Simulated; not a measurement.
# Sr2GaTaO6, a composed functional: a self-consistent calculation at fixed positions

Program: an electronic-structure code (development build), plane waves with its own PAW datasets. The cell matches entry 2100516 of the Crystallography Open Database, at 0.989 times its volume per atom.

## Input

Lengths are in Å, energies in eV and positions fractional. Keys for the starting density, mixing and convergence are left out.

```yaml
crystal:
  lattice:
    - [0.0, 5.554826, 0.0]
    - [5.554826, 0.0, 0.0]
    - [2.777413, 2.777413, -3.932883]
  atoms:
    - { symbol: Sr, position: [0.75, 0.25, 0.5] }
    - { symbol: Sr, position: [0.25, 0.75, 0.5] }
    - { symbol: Ga, position: [0.0, 0.0, 0.0] }
    - { symbol: Ta, position: [0.5, 0.5, 0.0] }
    - { symbol: O, position: [0.2499, 0.2499, 0.5002] }
    - { symbol: O, position: [0.7501, 0.7501, 0.4998] }
    - { symbol: O, position: [0.2327, 0.2671, 0.0] }
    - { symbol: O, position: [0.2671, 0.7673, 0.0] }
    - { symbol: O, position: [0.7673, 0.7329, 0.0] }
    - { symbol: O, position: [0.7329, 0.2327, 0.0] }
kpoints:
  mp_grid: { grid: [2, 2, 3], shift: [0, 0, 0] }
magnetization:
  spin_polarized: false
scf:
  occupations: { method: fermi_dirac, width: 0.0266 }
hamiltonian:
  pseudopotentials: { kind: paw }
  xc: { preset: r2scan0, exx: 0.132 }
basis:
  ecutwfc: 500
```

## Result

The hybrid ran on the mesh above. Its free energy and density were then corrected to a 4×4×5 mesh, by adding the change that an r2SCAN run showed between the two meshes.

- Free energy: -24266.8140 eV per cell, -2426.6814 eV per atom (its zero depends on the PAW datasets)
- Valence electrons: 82
- k-points at the start of the run: 8
- Spin: not polarised

Electrons near each atom are the smooth valence density's integral over a sphere (radii in Å: Sr 1.40, Ga 1.40, Ta 1.40, O 0.95). The spheres may overlap, only waves up to 11 Å⁻¹ are summed, and the values aren't ionic charges.

| Atom | Electrons |
|---|---|
| Sr 1 | 8.02 |
| Sr 2 | 8.02 |
| Ga 3 | 13.00 |
| Ta 4 | 12.02 |
| O 5 | 5.83 |
| O 6 | 5.83 |
| O 7 | 5.83 |
| O 8 | 5.83 |
| O 9 | 5.83 |
| O 10 | 5.83 |

Long-wave Fourier components of the smooth valence density, as the integral over the cell of the density times exp(-iG·r), in electrons:

| h k l | d, Å | Re | Im |
|---|---|---|---|
| 0 1 0 | 4.537 | 1.58 | 0.00 |
| 0 1 1 | 4.537 | 1.58 | 0.00 |
| 1 0 0 | 4.537 | 1.58 | 0.00 |
| 1 0 1 | 4.537 | 1.58 | 0.00 |
| 0 0 1 | 3.933 | 16.6 | 0.00 |
| 1 1 1 | 3.928 | 16.4 | 0.00 |
| 1 -1 0 | 3.928 | 16.4 | 0.00 |
| 1 1 0 | 2.779 | 14.0 | 0.00 |
| 1 1 2 | 2.779 | 14.0 | 0.00 |
| 1 -1 1 | 2.779 | 14.0 | 0.00 |
| 1 -1 -1 | 2.779 | 14.0 | 0.00 |
| 0 2 1 | 2.777 | 14.6 | 0.00 |
| 2 0 1 | 2.777 | 14.6 | 0.00 |
| 0 1 2 | 2.371 | 3.19 | 0.00 |

This state isn't known to be the ground state.
